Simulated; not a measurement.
# O6C2Na4, PBE: a self-consistent calculation at fixed positions

Program: an electronic-structure code (development build), plane waves with its own PAW datasets. The cell is strained, with displaced atoms. It was generated, and needn't be a real material.

## Input

Lengths are in Å, energies in eV and positions fractional. Keys for the starting density, mixing and convergence are left out.

```yaml
crystal:
  lattice:
    - [4.482398, 2.641053, -0.01851]
    - [4.495377, -2.663391, -0.015573]
    - [0.771416, 0.001654, -6.317831]
  atoms:
    - { symbol: O, position: [0.394116, 0.819162, 0.722915] }
    - { symbol: O, position: [0.191674, 0.598227, 0.274218] }
    - { symbol: O, position: [0.595562, 0.203654, 0.287175] }
    - { symbol: O, position: [0.804224, 0.393752, 0.733048] }
    - { symbol: C, position: [0.66989, 0.64878, 0.72661] }
    - { symbol: C, position: [0.334821, 0.33294, 0.262762] }
    - { symbol: Na, position: [0.023713, 0.983025, 0.00051] }
    - { symbol: Na, position: [0.98966, 0.992831, 0.514842] }
    - { symbol: O, position: [0.791144, 0.766335, 0.807519] }
    - { symbol: O, position: [0.197328, 0.210051, 0.21522] }
    - { symbol: Na, position: [0.667605, 0.655912, 0.248685] }
    - { symbol: Na, position: [0.330238, 0.330479, 0.749922] }
kpoints:
  mp_grid: { grid: [4, 4, 3], shift: [0.0, 0.5, 0.5] }
magnetization:
  spin_polarized: false
scf:
  occupations: { method: cold, width: 0.066 }
  lower_state_search: "off"
hamiltonian:
  pseudopotentials: { kind: paw }
  xc: pbe
basis:
  ecutwfc: 420
```

## Result

- Free energy: -9855.8033 eV per cell, -821.3169 eV per atom (its zero depends on the PAW datasets)
- Energy extrapolated to zero smearing: -9855.8033 eV per cell
- Valence electrons: 80
- k-points at the start of the run: 24
- Spin: not polarised

Electrons near each atom are the smooth valence density's integral over a sphere (radii in Å: O 0.95, C 1.06, Na 1.40). The spheres may overlap, only waves up to 11 Å⁻¹ are summed, and the values aren't ionic charges.

| Atom | Electrons |
|---|---|
| O 1 | 5.99 |
| O 2 | 6.08 |
| O 3 | 6.09 |
| O 4 | 6.17 |
| C 5 | 6.78 |
| C 6 | 6.81 |
| Na 7 | 8.32 |
| Na 8 | 8.37 |
| O 9 | 6.05 |
| O 10 | 6.04 |
| Na 11 | 8.20 |
| Na 12 | 8.19 |

Long-wave Fourier components of the smooth valence density, as its integral over the cell times exp(-iG·r), in electrons:

| h k l | d, Å | Re | Im |
|---|---|---|---|
| 0 0 1 | 6.315 | -1.16 | 0.54 |
| 0 1 0 | 4.568 | 1.40 | 0.35 |
| 1 0 0 | 4.547 | 3.20 | -0.80 |
| 1 1 0 | 4.454 | 1.61 | -1.00 |
| 1 1 1 | 3.875 | 3.25 | -1.58 |
| 0 1 1 | 3.817 | -3.63 | 2.41 |
| 1 0 1 | 3.809 | -2.38 | -0.41 |
| 0 1 -1 | 3.595 | 5.52 | 0.29 |
| 1 0 -1 | 3.582 | 6.61 | -1.25 |
| 1 1 -1 | 3.443 | -9.30 | -1.36 |
| 0 0 2 | 3.157 | -29.9 | 0.38 |
| 1 1 2 | 2.743 | 14.3 | 0.04 |
| 0 1 2 | 2.678 | 21.6 | 0.62 |
| 1 0 2 | 2.676 | 18.3 | -1.00 |

This state isn't known to be the ground state.
